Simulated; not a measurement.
# Pb2Ca2, PBE: a self-consistent calculation at fixed positions

Program: an electronic-structure code (development build), plane waves with its own PAW datasets. The cell is a known structure type with other elements put in, then strained and with its atoms displaced. It was generated, and needn't be a real material.

## Input

Lengths are in Å, energies in eV and positions fractional. Keys for the starting density, mixing and convergence are left out.

```yaml
crystal:
  lattice:
    - [2.559279, 4.267122, 0.001172]
    - [-2.582765, 4.280682, -0.043714]
    - [0.07236, -0.039596, 8.087828]
  atoms:
    - { symbol: Pb, position: [0.318851, 0.342647, 0.370299] }
    - { symbol: Pb, position: [0.735227, 0.646816, 0.917326] }
    - { symbol: Ca, position: [0.348357, 0.367188, 0.020543] }
    - { symbol: Ca, position: [0.625326, 0.723509, 0.476795] }
kpoints:
  mp_grid: { grid: [4, 4, 3], shift: [0.5, 0.5, 0.0] }
magnetization:
  spin_polarized: false
scf:
  occupations: { method: fermi_dirac }
  lower_state_search: "off"
hamiltonian:
  pseudopotentials: { kind: paw }
  xc: pbe
basis:
  ecutwfc: 420
```

## Result

- Free energy: -27444.7179 eV per cell, -6861.1795 eV per atom (its zero depends on the PAW datasets)
- Energy extrapolated to zero smearing: -27444.5893 eV per cell
- Valence electrons: 48
- k-points at the start of the run: 24
- Spin: not polarised

Electrons near each atom are the smooth valence density's integral over a sphere (radii in Å: Pb 1.40, Ca 1.40). The spheres may overlap, only waves up to 11 Å⁻¹ are summed, and the values aren't ionic charges.

| Atom | Electrons |
|---|---|
| Pb 1 | 12.16 |
| Pb 2 | 12.07 |
| Ca 3 | 8.52 |
| Ca 4 | 8.41 |

Long-wave Fourier components of the smooth valence density, as its integral over the cell times exp(-iG·r), in electrons:

| h k l | d, Å | Re | Im |
|---|---|---|---|
| 0 0 1 | 8.087 | 2.34 | -5.44 |
| 0 1 0 | 4.416 | -17.7 | 1.29 |
| 1 0 0 | 4.396 | -14.3 | 0.02 |
| 1 1 0 | 4.274 | -18.2 | 2.95 |
| 0 0 2 | 4.043 | 17.4 | 18.2 |
| 0 1 -1 | 3.909 | 4.35 | -1.18 |
| 1 0 1 | 3.878 | -8.01 | 7.55 |
| 1 0 -1 | 3.846 | 13.5 | 0.23 |
| 0 1 1 | 3.843 | -13.7 | 2.14 |
| 1 1 -1 | 3.794 | -8.99 | -0.08 |
| 1 1 1 | 3.763 | 8.62 | 1.81 |
| 0 1 -2 | 3.013 | -5.02 | 11.9 |
| 1 0 2 | 2.991 | -8.98 | -0.48 |
| 1 0 -2 | 2.961 | -5.09 | 7.52 |

This state isn't known to be the ground state.
